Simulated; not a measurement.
# Dy2Cl4, r2SCAN: a self-consistent calculation at fixed positions

Program: an electronic-structure code (development build), plane waves with its own PAW datasets. The cell is a known structure type with other elements put in, at an estimated volume. It was generated, and needn't be a real material.

## Input

Lengths are in Å, energies in eV and positions fractional. Keys for the starting density, mixing and convergence are left out.

```yaml
crystal:
  lattice:
    - [3.29227066, 3.29227066, 0.0]
    - [-3.29227066, 3.29227066, 0.0]
    - [0.0, 0.0, 6.58454131]
  atoms:
    - { symbol: Dy, position: [0.0, 0.0, 0.0], spin: 4.0 }
    - { symbol: Dy, position: [0.5, 0.5, 0.5], spin: -4.0 }
    - { symbol: Cl, position: [0.5, 0.0, 0.25] }
    - { symbol: Cl, position: [0.0, 0.5, 0.75] }
    - { symbol: Cl, position: [0.5, 0.0, 0.75] }
    - { symbol: Cl, position: [0.0, 0.5, 0.25] }
kpoints:
  mp_grid: { grid: [4, 4, 3], shift: [0.5, 0.5, 0.5] }
magnetization:
  spin_polarized: true
scf:
  occupations: { method: fermi_dirac, width: 0.0134 }
hamiltonian:
  pseudopotentials: { kind: paw }
  xc: r2scan
basis:
  ecutwfc: 500
```

## Result

- Free energy: -25585.3180 eV per cell, -4264.2197 eV per atom (its zero depends on the PAW datasets)
- Energy extrapolated to zero smearing: -25585.3180 eV per cell
- Valence electrons: 68
- k-points at the start of the run: 24 (the crystal's symmetry wasn't imposed)
- Spin: collinear
- Total spin moment of the cell: about 0.0 μB

Electrons near each atom are the smooth valence density's integral over a sphere (radii in Å: Dy 1.40, Cl 1.28). The spheres may overlap, only waves up to 11 Å⁻¹ are summed, and the values aren't ionic charges. The spin moments are the program's own, from other spheres that don't overlap.

| Atom | Electrons | Spin moment, μB |
|---|---|---|
| Dy 1 | 17.91 | 4.07 |
| Dy 2 | 17.91 | -4.07 |
| Cl 3 | 6.33 | 0.00 |
| Cl 4 | 6.33 | 0.00 |
| Cl 5 | 6.33 | 0.00 |
| Cl 6 | 6.33 | 0.00 |

Long-wave Fourier components of the smooth valence density, as the integral over the cell of the density times exp(-iG·r), in electrons:

| h k l | d, Å | Re | Im |
|---|---|---|---|
| 0 1 1 | 3.802 | 29.4 | 0.00 |
| 0 1 -1 | 3.802 | 29.4 | 0.00 |
| 1 0 1 | 3.802 | 29.4 | 0.00 |
| 1 0 -1 | 3.802 | 29.4 | 0.00 |
| 1 1 0 | 3.292 | 11.1 | 0.00 |
| 1 -1 0 | 3.292 | 11.1 | 0.00 |
| 0 0 2 | 3.292 | 11.1 | 0.00 |
| 0 2 0 | 2.328 | 29.7 | 0.00 |
| 2 0 0 | 2.328 | 29.7 | 0.00 |
| 1 1 2 | 2.328 | 29.7 | 0.00 |
| 1 1 -2 | 2.328 | 29.7 | 0.00 |
| 1 -1 2 | 2.328 | 29.7 | 0.00 |
| 1 -1 -2 | 2.328 | 29.7 | 0.00 |
| 1 2 1 | 1.985 | 17.5 | 0.00 |

This state isn't known to be the ground state. An open f shell has many self-consistent states, and a run often ends in a higher one.
